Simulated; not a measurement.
# Rb2B2H8, r2SCAN: a self-consistent calculation at fixed positions

Program: an electronic-structure code (development build), plane waves with its own PAW datasets. The cell is strained, with displaced atoms. It was generated, and needn't be a real material.

## Input

Lengths are in Å, energies in eV and positions fractional. Keys for the starting density, mixing and convergence are left out.

```yaml
crystal:
  lattice:
    - [-0.013578, 5.050935, 0.041368]
    - [4.767107, -0.013578, -0.145682]
    - [2.490501, 2.486382, -3.993945]
  atoms:
    - { symbol: Rb, position: [0.239092, 0.23879, 0.524307] }
    - { symbol: Rb, position: [0.766153, 0.767849, 0.476118] }
    - { symbol: B, position: [0.519237, 0.008462, 0.012395] }
    - { symbol: B, position: [0.01677, 0.514423, 0.988875] }
    - { symbol: H, position: [0.479836, 0.217812, 0.832725] }
    - { symbol: H, position: [0.815507, 0.316407, 0.135604] }
    - { symbol: H, position: [0.731226, 0.953219, 0.851227] }
    - { symbol: H, position: [0.08688, 0.55126, 0.139347] }
    - { symbol: H, position: [0.542006, 0.050203, 0.168246] }
    - { symbol: H, position: [0.18743, 0.460425, 0.843104] }
    - { symbol: H, position: [0.281334, 0.80684, 0.168243] }
    - { symbol: H, position: [0.96281, 0.712524, 0.833688] }
kpoints:
  mp_grid: { grid: [4, 5, 5], shift: [0.0, 0.0, 0.0] }
magnetization:
  spin_polarized: false
scf:
  occupations: { method: fermi_dirac }
  lower_state_search: "off"
hamiltonian:
  pseudopotentials: { kind: paw }
  xc: r2scan
basis:
  ecutwfc: 500
```

## Result

- Free energy: -6995.6521 eV per cell, -582.9710 eV per atom (its zero depends on the PAW datasets)
- Energy extrapolated to zero smearing: -6995.6521 eV per cell
- Valence electrons: 32
- k-points at the start of the run: 51
- Spin: not polarised

Electrons near each atom are the smooth valence density's integral over a sphere (radii in Å: Rb 1.40, B 1.15, H 0.66). The spheres may overlap, only waves up to 11 Å⁻¹ are summed, and the values aren't ionic charges.

| Atom | Electrons |
|---|---|
| Rb 1 | 7.61 |
| Rb 2 | 7.60 |
| B 3 | 4.26 |
| B 4 | 4.55 |
| H 5 | 0.92 |
| H 6 | 0.97 |
| H 7 | 0.86 |
| H 8 | 0.91 |
| H 9 | 1.01 |
| H 10 | 1.00 |
| H 11 | 0.86 |
| H 12 | 0.97 |

Long-wave Fourier components of the smooth valence density, as its integral over the cell times exp(-iG·r), in electrons:

| h k l | d, Å | Re | Im |
|---|---|---|---|
| 1 0 0 | 4.282 | 1.31 | -0.13 |
| 1 0 1 | 4.220 | 0.79 | 0.61 |
| 0 1 1 | 4.185 | 0.53 | -0.46 |
| 0 1 0 | 3.971 | 0.89 | 0.10 |
| 0 0 1 | 3.936 | -3.02 | 0.09 |
| 1 -1 0 | 3.473 | 2.92 | 0.17 |
| 1 1 1 | 3.456 | 3.06 | 0.62 |
| 1 -1 -1 | 2.677 | -11.2 | -2.00 |
| 1 1 2 | 2.639 | -11.0 | -1.40 |
| 1 1 0 | 2.557 | -9.89 | 3.04 |
| 1 -1 1 | 2.537 | -10.1 | 2.26 |
| 2 0 1 | 2.525 | 8.66 | -0.67 |
| 0 2 1 | 2.380 | 7.96 | -0.58 |
| 0 1 2 | 2.358 | -1.51 | -0.27 |

This state isn't known to be the ground state.
